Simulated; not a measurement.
# Ge2Cd2K, RPBE: a self-consistent calculation at fixed positions

Program: an electronic-structure code (development build), plane waves with its own PAW datasets. The cell is a known structure type with other elements put in, at an estimated volume. It was generated, and needn't be a real material.

## Input

Lengths are in Å, energies in eV and positions fractional. Keys for the starting density, mixing and convergence are left out.

```yaml
crystal:
  lattice:
    - [0.0, 4.674791, 0.0]
    - [4.674791, 0.0, 0.0]
    - [2.337395, 2.337395, -5.716076]
  atoms:
    - { symbol: Ge, position: [0.38734, 0.38734, 0.22532] }
    - { symbol: Ge, position: [0.61266, 0.61266, 0.77468] }
    - { symbol: Cd, position: [0.75, 0.25, 0.5] }
    - { symbol: Cd, position: [0.25, 0.75, 0.5] }
    - { symbol: K, position: [0.0, 0.0, 0.0] }
kpoints:
  mp_grid: { grid: [4, 4, 3], shift: [0.5, 0.5, 0.5] }
magnetization:
  spin_polarized: false
scf:
  occupations: { method: fermi_dirac }
  lower_state_search: "off"
hamiltonian:
  pseudopotentials: { kind: paw }
  xc: rpbe
basis:
  ecutwfc: 420
```

## Result

- Free energy: -26669.2588 eV per cell, -5333.8518 eV per atom (its zero depends on the PAW datasets)
- Energy extrapolated to zero smearing: -26669.2306 eV per cell
- Valence electrons: 77
- k-points at the start of the run: 16
- Spin: not polarised

Electrons near each atom are the smooth valence density's integral over a sphere (radii in Å: Ge 1.40, Cd 1.40, K 1.40). The spheres may overlap, only waves up to 11 Å⁻¹ are summed, and the values aren't ionic charges.

| Atom | Electrons |
|---|---|
| Ge 1 | 12.89 |
| Ge 2 | 12.89 |
| Cd 3 | 18.74 |
| Cd 4 | 18.74 |
| K 5 | 7.83 |

Long-wave Fourier components of the smooth valence density, as its integral over the cell times exp(-iG·r), in electrons:

| h k l | d, Å | Re | Im |
|---|---|---|---|
| 0 0 1 | 5.716 | -24.1 | 0.00 |
| 0 1 0 | 4.327 | -10.9 | 0.00 |
| 0 1 1 | 4.327 | -10.9 | 0.00 |
| 1 0 0 | 4.327 | -10.9 | 0.00 |
| 1 0 1 | 4.327 | -10.9 | 0.00 |
| 1 1 1 | 3.306 | -2.82 | 0.00 |
| 1 -1 0 | 3.306 | -2.81 | 0.00 |
| 1 0 -1 | 2.954 | 15.1 | 0.00 |
| 0 1 2 | 2.954 | 15.1 | 0.00 |
| 0 1 -1 | 2.954 | 15.1 | 0.00 |
| 1 0 2 | 2.954 | 15.1 | 0.00 |
| 1 -1 1 | 2.861 | 33.7 | 0.00 |
| 1 -1 -1 | 2.861 | 33.7 | 0.00 |
| 1 1 0 | 2.861 | 33.7 | 0.00 |

This state isn't known to be the ground state.
